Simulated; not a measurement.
# Pt10In6, r2SCAN: a self-consistent calculation at fixed positions

Program: an electronic-structure code (development build), plane waves with its own PAW datasets. The cell is a known structure type with other elements put in, at an estimated volume. It was generated, and needn't be a real material.

## Input

Lengths are in Å, energies in eV and positions fractional. Keys for the starting density, mixing and convergence are left out.

```yaml
crystal:
  lattice:
    - [11.001216, 0.0, 0.0]
    - [0.0, 5.590455, 0.0]
    - [0.0, 0.0, 4.231774]
  atoms:
    - { symbol: Pt, position: [0.23, 0.09, 0.0] }
    - { symbol: Pt, position: [0.77, 0.91, 0.0] }
    - { symbol: Pt, position: [0.73, 0.41, 0.0] }
    - { symbol: Pt, position: [0.27, 0.59, 0.0] }
    - { symbol: In, position: [0.15, 0.34, 0.5] }
    - { symbol: In, position: [0.85, 0.66, 0.5] }
    - { symbol: In, position: [0.65, 0.16, 0.5] }
    - { symbol: In, position: [0.35, 0.84, 0.5] }
    - { symbol: Pt, position: [0.0, 0.5, 0.0] }
    - { symbol: Pt, position: [0.5, 0.0, 0.0] }
    - { symbol: Pt, position: [0.39, 0.32, 0.5] }
    - { symbol: Pt, position: [0.61, 0.68, 0.5] }
    - { symbol: Pt, position: [0.89, 0.18, 0.5] }
    - { symbol: Pt, position: [0.11, 0.82, 0.5] }
    - { symbol: In, position: [0.0, 0.0, 0.0] }
    - { symbol: In, position: [0.5, 0.5, 0.0] }
kpoints:
  mp_grid: { grid: [2, 3, 4], shift: [0.0, 0.5, 0.5] }
magnetization:
  spin_polarized: false
scf:
  occupations: { method: fermi_dirac, width: 0.0485 }
  lower_state_search: "off"
hamiltonian:
  pseudopotentials: { kind: paw }
  xc: r2scan
basis:
  ecutwfc: 500
```

## Result

- Free energy: -159045.3401 eV per cell, -9940.3338 eV per atom (its zero depends on the PAW datasets)
- Energy extrapolated to zero smearing: -159045.3118 eV per cell
- Valence electrons: 258
- k-points at the start of the run: 8
- Spin: not polarised

Electrons near each atom are the smooth valence density's integral over a sphere (radii in Å: Pt 1.40, In 1.40). The spheres may overlap, only waves up to 11 Å⁻¹ are summed, and the values aren't ionic charges.

| Atom | Electrons |
|---|---|
| Pt 1 | 17.15 |
| Pt 2 | 17.15 |
| Pt 3 | 17.15 |
| Pt 4 | 17.15 |
| In 5 | 11.71 |
| In 6 | 11.71 |
| In 7 | 11.71 |
| In 8 | 11.71 |
| Pt 9 | 17.02 |
| Pt 10 | 17.02 |
| Pt 11 | 17.14 |
| Pt 12 | 17.14 |
| Pt 13 | 17.14 |
| Pt 14 | 17.14 |
| In 15 | 11.94 |
| In 16 | 11.94 |

Long-wave Fourier components of the smooth valence density, as its integral over the cell times exp(-iG·r), in electrons:

| h k l | d, Å | Re | Im |
|---|---|---|---|
| 2 0 0 | 5.501 | -9.06 | 0.00 |
| 1 1 0 | 4.984 | 3.77 | 0.00 |
| 1 -1 0 | 4.984 | 3.77 | 0.00 |
| 0 0 1 | 4.232 | 8.66 | 0.00 |
| 2 1 0 | 3.921 | 10.7 | 0.00 |
| 2 -1 0 | 3.921 | -10.7 | 0.00 |
| 2 0 1 | 3.354 | -4.64 | 0.00 |
| 2 0 -1 | 3.354 | -4.64 | 0.00 |
| 1 1 1 | 3.226 | -7.38 | 0.00 |
| 1 1 -1 | 3.226 | -7.38 | 0.00 |
| 1 -1 1 | 3.226 | -7.38 | 0.00 |
| 1 -1 -1 | 3.226 | -7.38 | 0.00 |
| 3 1 0 | 3.066 | -14.2 | 0.00 |
| 3 -1 0 | 3.066 | -14.2 | 0.00 |

This state isn't known to be the ground state.
